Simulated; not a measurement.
# CsBiMo2O8, a composed functional: a self-consistent calculation at fixed positions

Program: an electronic-structure code (development build), plane waves with its own PAW datasets. The cell is a known structure type with other elements put in, at an estimated volume. It was generated, and needn't be a real material.

## Input

Lengths are in Å, energies in eV and positions fractional. Keys for the starting density, mixing and convergence are left out.

```yaml
crystal:
  lattice:
    - [5.80322311, 0.0, 0.0]
    - [-2.90161155, 5.02574144, 0.0]
    - [0.0, 0.0, 8.40218053]
  atoms:
    - { symbol: Cs, position: [0.0, 0.0, 0.0] }
    - { symbol: Bi, position: [0.0, 0.0, 0.5] }
    - { symbol: Mo, position: [0.33333, 0.66667, 0.70401] }
    - { symbol: Mo, position: [0.66667, 0.33333, 0.29599] }
    - { symbol: O, position: [0.33333, 0.66667, 0.9182] }
    - { symbol: O, position: [0.66667, 0.33333, 0.0818] }
    - { symbol: O, position: [0.1585, 0.317, 0.6377] }
    - { symbol: O, position: [0.683, 0.8415, 0.6377] }
    - { symbol: O, position: [0.1585, 0.8415, 0.6377] }
    - { symbol: O, position: [0.317, 0.1585, 0.3623] }
    - { symbol: O, position: [0.8415, 0.683, 0.3623] }
    - { symbol: O, position: [0.8415, 0.1585, 0.3623] }
kpoints:
  mp_grid: { grid: [4, 4, 2], shift: [0.0, 0.0, 0.5] }
magnetization:
  spin_polarized: false
scf:
  occupations: { method: fermi_dirac }
  lower_state_search: "off"
hamiltonian:
  pseudopotentials: { kind: paw }
  xc: { exchange: pbe, correlation: vwn5 }
basis:
  ecutwfc: 420
```

## Result

- Free energy: -32838.6060 eV per cell, -2736.5505 eV per atom (its zero depends on the PAW datasets)
- Energy extrapolated to zero smearing: -32838.5728 eV per cell
- Valence electrons: 100
- k-points at the start of the run: 5
- Spin: not polarised

Electrons near each atom are the smooth valence density's integral over a sphere (radii in Å: Cs 1.40, Bi 1.40, Mo 1.40, O 0.95). The spheres may overlap, only waves up to 11 Å⁻¹ are summed, and the values aren't ionic charges.

| Atom | Electrons |
|---|---|
| Cs 1 | 6.69 |
| Bi 2 | 13.89 |
| Mo 3 | 13.74 |
| Mo 4 | 13.74 |
| O 5 | 5.64 |
| O 6 | 5.64 |
| O 7 | 5.84 |
| O 8 | 5.84 |
| O 9 | 5.84 |
| O 10 | 5.84 |
| O 11 | 5.84 |
| O 12 | 5.84 |

Long-wave Fourier components of the smooth valence density, as its integral over the cell times exp(-iG·r), in electrons:

| h k l | d, Å | Re | Im |
|---|---|---|---|
| 0 0 1 | 8.402 | -25.5 | 0.00 |
| 0 1 0 | 5.026 | 8.40 | 0.00 |
| 1 0 0 | 5.026 | 8.40 | 0.00 |
| 1 -1 0 | 5.026 | 8.40 | 0.00 |
| 0 1 1 | 4.313 | -39.0 | 0.00 |
| 0 1 -1 | 4.313 | 15.3 | 0.00 |
| 1 0 1 | 4.313 | 15.3 | 0.00 |
| 1 0 -1 | 4.313 | -39.0 | 0.00 |
| 1 -1 1 | 4.313 | -39.0 | 0.00 |
| 1 -1 -1 | 4.313 | 15.3 | 0.00 |
| 0 0 2 | 4.201 | -0.74 | 0.00 |
| 0 1 2 | 3.223 | 22.9 | 0.00 |
| 0 1 -2 | 3.223 | 7.30 | 0.00 |
| 1 0 2 | 3.223 | 7.30 | 0.00 |

This state isn't known to be the ground state.
